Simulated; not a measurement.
# Re2Si2Ge2, r2SCAN with spin-orbit coupling: a self-consistent calculation at fixed positions

Program: an electronic-structure code (development build), plane waves with its own PAW datasets. The cell is a known structure type with other elements put in, at an estimated volume. It was generated, and needn't be a real material.

## Input

Lengths are in Å, energies in eV and positions fractional. Keys for the starting density, mixing and convergence are left out.

```yaml
crystal:
  lattice:
    - [3.195724, 0.0, 0.0]
    - [0.0, 3.195724, 0.0]
    - [0.0, 0.0, 8.057843]
  atoms:
    - { symbol: Re, position: [0.75, 0.75, 0.73063] }
    - { symbol: Re, position: [0.25, 0.25, 0.26937] }
    - { symbol: Si, position: [0.25, 0.25, 0.9146] }
    - { symbol: Si, position: [0.75, 0.75, 0.0854] }
    - { symbol: Ge, position: [0.75, 0.75, 0.4152] }
    - { symbol: Ge, position: [0.25, 0.25, 0.5848] }
kpoints:
  mp_grid: { grid: [6, 6, 3], shift: [0.5, 0.5, 0.0] }
magnetization:
  noncollinear: true
  spin_orbit: true
scf:
  occupations: { method: fermi_dirac, width: 0.0594 }
hamiltonian:
  pseudopotentials: { kind: paw_fr }
  xc: r2scan
basis:
  ecutwfc: 500
```

## Result

- Free energy: -31589.2233 eV per cell, -5264.8706 eV per atom (its zero depends on the PAW datasets)
- Energy extrapolated to zero smearing: -31589.2090 eV per cell
- Valence electrons: 66
- k-points at the start of the run: 12
- Spin: spinor wavefunctions, with every site's spin moment under 0.01 μB

Electrons near each atom are the smooth valence density's integral over a sphere (radii in Å: Re 1.40, Si 1.40, Ge 1.40). The spheres may overlap, only waves up to 11 Å⁻¹ are summed, and the values aren't ionic charges.

| Atom | Electrons |
|---|---|
| Re 1 | 13.96 |
| Re 2 | 13.96 |
| Si 3 | 3.56 |
| Si 4 | 3.56 |
| Ge 5 | 13.74 |
| Ge 6 | 13.74 |

Long-wave Fourier components of the smooth valence density, as its integral over the cell times exp(-iG·r), in electrons:

| h k l | d, Å | Re | Im |
|---|---|---|---|
| 0 0 1 | 8.058 | -20.2 | 0.00 |
| 0 0 2 | 4.029 | -7.91 | 0.00 |
| 0 1 1 | 2.971 | -5.45 | 0.00 |
| 0 1 -1 | 2.971 | 5.45 | 0.00 |
| 1 0 1 | 2.971 | -5.45 | 0.00 |
| 1 0 -1 | 2.971 | 5.45 | 0.00 |
| 0 0 3 | 2.686 | 5.72 | 0.00 |
| 0 1 2 | 2.504 | -11.0 | 0.00 |
| 0 1 -2 | 2.504 | 11.0 | 0.00 |
| 1 0 2 | 2.504 | -11.0 | 0.00 |
| 1 0 -2 | 2.504 | 11.0 | 0.00 |
| 1 1 0 | 2.260 | -27.8 | 0.00 |
| 1 -1 0 | 2.260 | 27.8 | 0.00 |
| 1 1 1 | 2.176 | 14.5 | 0.00 |

This state isn't known to be the ground state.
